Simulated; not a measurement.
# NSiH5, PBE: a self-consistent calculation at fixed positions

Program: an electronic-structure code (development build), plane waves with its own PAW datasets. The system is an isolated atom, molecule or cluster in a periodic box.

## Input

Lengths are in Å, energies in eV and positions fractional. Keys for the starting density, mixing and convergence are left out.

```yaml
crystal:
  lattice:
    - [11.853888, 0.0, 0.0]
    - [0.0, 13.022014, 0.0]
    - [0.0, 0.0, 12.381096]
  atoms:
    - { symbol: "N", position: [0.579049814, 0.558460216, 0.471354261] }
    - { symbol: Si, position: [0.477102017, 0.46303801, 0.52829854] }
    - { symbol: H, position: [0.540133045, 0.625811031, 0.472318878] }
    - { symbol: H, position: [0.588937066, 0.543293542, 0.393559175] }
    - { symbol: H, position: [0.414546538, 0.512212293, 0.606440825] }
    - { symbol: H, position: [0.411062934, 0.423979216, 0.440566216] }
    - { symbol: H, position: [0.543574237, 0.374188969, 0.5717934] }
kpoints:
  mp_grid: { grid: [1, 1, 1], shift: [0.0, 0.0, 0.0] }
magnetization:
  spin_polarized: false
scf:
  occupations: { method: fermi_dirac }
  lower_state_search: "off"
hamiltonian:
  pseudopotentials: { kind: paw }
  xc: pbe
basis:
  ecutwfc: 420
```

## Result

- Free energy: -1099.8171 eV per cell, -157.1167 eV per atom (its zero depends on the PAW datasets)
- Energy extrapolated to zero smearing: -1099.8171 eV per cell
- Valence electrons: 14
- k-points at the start of the run: 1
- Spin: not polarised

Electrons near each atom are the smooth valence density's integral over a sphere (radii in Å: N 1.02, Si 1.40, H 0.66). The spheres may overlap, only waves up to 11 Å⁻¹ are summed, and the values aren't ionic charges.

| Atom | Electrons |
|---|---|
| N 1 | 5.35 |
| Si 2 | 4.27 |
| H 3 | 1.01 |
| H 4 | 1.01 |
| H 5 | 0.79 |
| H 6 | 0.76 |
| H 7 | 0.72 |

Long-wave Fourier components of the smooth valence density, as its integral over the cell times exp(-iG·r), in electrons:

| h k l | d, Å | Re | Im |
|---|---|---|---|
| 0 1 0 | 13.022 | -12.4 | 0.77 |
| 0 0 1 | 12.381 | -12.8 | -0.26 |
| 1 0 0 | 11.854 | -12.2 | 1.89 |
| 0 1 1 | 8.973 | 12.1 | -0.53 |
| 0 1 -1 | 8.973 | 10.5 | -1.06 |
| 1 1 0 | 8.766 | 9.49 | -2.19 |
| 1 -1 0 | 8.766 | 12.1 | -1.03 |
| 1 0 1 | 8.562 | 11.9 | -1.72 |
| 1 0 -1 | 8.562 | 10.4 | -2.02 |
| 1 1 1 | 7.154 | -10.1 | 2.48 |
| 1 1 -1 | 7.154 | -7.11 | 1.96 |
| 1 -1 1 | 7.154 | -11.1 | 0.39 |
| 1 -1 -1 | 7.154 | -11.0 | 1.58 |
| 0 2 0 | 6.511 | 8.37 | -1.59 |

This state isn't known to be the ground state.
